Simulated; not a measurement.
# WO3Ba, HSE06: a self-consistent calculation at fixed positions

Program: an electronic-structure code (development build), plane waves with its own PAW datasets. The cell is a known structure type with other elements put in, then strained and with its atoms displaced. It was generated, and needn't be a real material.

## Input

Lengths are in Å, energies in eV and positions fractional. Keys for the starting density, mixing and convergence are left out.

```yaml
crystal:
  lattice:
    - [4.048608, -0.00913, 0.000532]
    - [-0.00913, 4.047291, 0.002747]
    - [0.000532, 0.002747, 4.086412]
  atoms:
    - { symbol: W, position: [0.504782, 0.485565, 0.538225], spin: 1.0 }
    - { symbol: O, position: [0.475048, 0.505679, 0.007215] }
    - { symbol: O, position: [0.019439, 0.511191, 0.493481] }
    - { symbol: O, position: [0.511642, 0.984734, 0.538834] }
    - { symbol: Ba, position: [0.987823, 0.982462, 0.973625] }
kpoints:
  mp_grid: { grid: [5, 5, 5], shift: [0, 0, 0] }
magnetization:
  spin_polarized: true
scf:
  occupations: { method: fermi_dirac, width: 0.0168 }
hamiltonian:
  pseudopotentials: { kind: paw }
  xc: hse06
basis:
  ecutwfc: 420
```

## Result

- Free energy: -18045.1807 eV per cell, -3609.0361 eV per atom (its zero depends on the PAW datasets)
- Energy extrapolated to zero smearing: -18045.1806 eV per cell
- Valence electrons: 42
- k-points at the start of the run: 63
- Spin: collinear
- Total spin moment of the cell: about 0.2 μB

Electrons near each atom are the smooth valence density's integral over a sphere (radii in Å: W 1.40, O 0.95, Ba 1.40). The spheres may overlap, only waves up to 11 Å⁻¹ are summed, and the values aren't ionic charges. The spin moments are the program's own, from other spheres that don't overlap.

| Atom | Electrons | Spin moment, μB |
|---|---|---|
| W 1 | 12.94 | 0.06 |
| O 2 | 5.79 | 0.01 |
| O 3 | 5.78 | 0.00 |
| O 4 | 5.79 | 0.00 |
| Ba 5 | 7.44 | 0.00 |

Long-wave Fourier components of the smooth valence density, as its integral over the cell times exp(-iG·r), in electrons:

| h k l | d, Å | Re | Im |
|---|---|---|---|
| 0 0 1 | 4.086 | -8.95 | 3.97 |
| 1 0 0 | 4.049 | -9.23 | -0.37 |
| 0 1 0 | 4.047 | -9.27 | 0.78 |
| 0 1 1 | 2.877 | 5.51 | 0.70 |
| 1 0 1 | 2.876 | 5.11 | -2.60 |
| 1 0 -1 | 2.876 | 5.56 | 1.75 |
| 0 1 -1 | 2.874 | 5.47 | 0.08 |
| 1 -1 0 | 2.869 | 5.54 | 0.88 |
| 1 1 0 | 2.856 | 5.52 | 2.26 |
| 1 -1 -1 | 2.349 | 7.61 | -0.21 |
| 1 -1 1 | 2.347 | 7.71 | 1.12 |
| 1 1 1 | 2.342 | 7.55 | 0.49 |
| 1 1 -1 | 2.340 | 7.66 | -0.80 |
| 0 0 2 | 2.043 | 13.6 | -3.05 |

This state isn't known to be the ground state.
